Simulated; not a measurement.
# O4Ni2, PBE +U: a self-consistent calculation at fixed positions

Program: an electronic-structure code (development build), plane waves with its own PAW datasets. The cell is a known structure type with other elements put in, at an estimated volume. It was generated, and needn't be a real material.

## Input

Lengths are in Å, energies in eV and positions fractional. Keys for the starting density, mixing and convergence are left out.

```yaml
crystal:
  lattice:
    - [4.382874, 0.0, 0.0]
    - [0.0, 4.382874, 0.0]
    - [0.0, 0.0, 3.099726]
  atoms:
    - { symbol: O, position: [0.313, 0.313, 0.0], spin: 0.0 }
    - { symbol: O, position: [0.187, 0.813, 0.5], spin: 0.0 }
    - { symbol: O, position: [0.687, 0.687, 0.0], spin: 0.0 }
    - { symbol: O, position: [0.813, 0.187, 0.5], spin: 0.0 }
    - { symbol: Ni, position: [0.0, 0.0, 0.0], spin: 2.0 }
    - { symbol: Ni, position: [0.5, 0.5, 0.5], spin: -2.0 }
kpoints:
  mp_grid: { grid: [4, 4, 6], shift: [0.5, 0.5, 0.0] }
magnetization:
  spin_polarized: true
scf:
  occupations: { method: gaussian, width: 0.0287 }
hamiltonian:
  pseudopotentials: { kind: paw }
  xc: pbe
  hubbard:
    projectors: all-electron-ortho-atomic
    sites: [{ species: Ni, l: d, u_eff: 4.09 }]
basis:
  ecutwfc: 420
```

## Result

- Free energy: -13938.0566 eV per cell, -2323.0094 eV per atom (its zero depends on the PAW datasets)
- Energy extrapolated to zero smearing: -13938.0546 eV per cell
- Valence electrons: 60
- k-points at the start of the run: 24
- Spin: collinear
- Total spin moment of the cell: about 0.0 μB

Electrons near each atom are the smooth valence density's integral over a sphere (radii in Å: O 0.95, Ni 1.38). The spheres may overlap, only waves up to 11 Å⁻¹ are summed, and the values aren't ionic charges. The spin moments are the program's own, from other spheres that don't overlap.

| Atom | Electrons | Spin moment, μB |
|---|---|---|
| O 1 | 5.53 | -0.42 |
| O 2 | 5.53 | -0.42 |
| O 3 | 5.53 | -0.42 |
| O 4 | 5.53 | -0.42 |
| Ni 5 | 18.36 | 0.87 |
| Ni 6 | 18.36 | 0.87 |

Long-wave Fourier components of the smooth valence density, as the integral over the cell of the density times exp(-iG·r), in electrons:

| h k l | d, Å | Re | Im |
|---|---|---|---|
| 1 1 0 | 3.099 | 29.7 | 0.00 |
| 1 -1 0 | 3.099 | 29.7 | 0.00 |
| 0 1 1 | 2.531 | 18.6 | 0.00 |
| 0 1 -1 | 2.531 | 18.6 | 0.00 |
| 1 0 1 | 2.531 | 18.6 | 0.00 |
| 1 0 -1 | 2.531 | 18.6 | 0.00 |
| 1 1 1 | 2.192 | -11.3 | 0.00 |
| 1 1 -1 | 2.192 | -11.3 | 0.00 |
| 1 -1 1 | 2.192 | 11.3 | 0.00 |
| 1 -1 -1 | 2.192 | 11.3 | 0.00 |
| 0 2 0 | 2.191 | 13.1 | 0.00 |
| 2 0 0 | 2.191 | 13.1 | 0.00 |
| 1 2 0 | 1.960 | 7.57 | 0.00 |
| 1 -2 0 | 1.960 | -7.57 | 0.00 |

This state isn't known to be the ground state.
